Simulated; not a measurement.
# TbSi2Ir2, r2SCAN: a self-consistent calculation at fixed positions

Program: an electronic-structure code (development build), plane waves with its own PAW datasets. The cell is a known structure type with other elements put in, at an estimated volume. It was generated, and needn't be a real material.

## Input

Lengths are in Å, energies in eV and positions fractional. Keys for the starting density, mixing and convergence are left out.

```yaml
crystal:
  lattice:
    - [0.0, 4.202431, 0.0]
    - [4.202431, 0.0, 0.0]
    - [2.101216, 2.101216, -4.932045]
  atoms:
    - { symbol: Tb, position: [0.0, 0.0, 0.0] }
    - { symbol: Si, position: [0.3783, 0.3783, 0.2434] }
    - { symbol: Si, position: [0.6217, 0.6217, 0.7566] }
    - { symbol: Ir, position: [0.75, 0.25, 0.5] }
    - { symbol: Ir, position: [0.25, 0.75, 0.5] }
kpoints:
  mp_grid: { grid: [5, 5, 4], shift: [0.0, 0.0, 0.5] }
magnetization:
  spin_polarized: false
scf:
  occupations: { method: fermi_dirac }
  lower_state_search: standard
hamiltonian:
  pseudopotentials: { kind: paw }
  xc: r2scan
basis:
  ecutwfc: 500
```

## Result

- Free energy: -35132.4619 eV per cell, -7026.4924 eV per atom (its zero depends on the PAW datasets)
- Energy extrapolated to zero smearing: -35132.3993 eV per cell
- Valence electrons: 61
- k-points at the start of the run: 50 (the crystal's symmetry wasn't imposed)
- Spin: not polarised

Electrons near each atom are the smooth valence density's integral over a sphere (radii in Å: Tb 1.40, Si 1.40, Ir 1.40). The spheres may overlap, only waves up to 11 Å⁻¹ are summed, and the values aren't ionic charges.

| Atom | Electrons |
|---|---|
| Tb 1 | 16.76 |
| Si 2 | 3.86 |
| Si 3 | 3.86 |
| Ir 4 | 16.15 |
| Ir 5 | 16.15 |

Long-wave Fourier components of the smooth valence density, as its integral over the cell times exp(-iG·r), in electrons:

| h k l | d, Å | Re | Im |
|---|---|---|---|
| 0 0 1 | 4.932 | -12.1 | 0.00 |
| 0 1 1 | 3.866 | 11.0 | 0.00 |
| 1 0 1 | 3.866 | 11.0 | 0.00 |
| 0 1 0 | 3.866 | 11.0 | 0.00 |
| 1 0 0 | 3.866 | 11.0 | 0.00 |
| 1 -1 0 | 2.972 | -6.27 | 0.00 |
| 1 1 1 | 2.972 | -6.27 | 0.00 |
| 0 1 2 | 2.590 | 11.0 | 0.00 |
| 1 0 2 | 2.590 | 11.0 | 0.00 |
| 0 1 -1 | 2.590 | 11.0 | 0.00 |
| 1 0 -1 | 2.590 | 11.0 | 0.00 |
| 1 1 2 | 2.545 | 26.6 | 0.00 |
| 1 -1 1 | 2.545 | 26.6 | 0.00 |
| 1 -1 -1 | 2.545 | 26.6 | 0.00 |

This state isn't known to be the ground state.
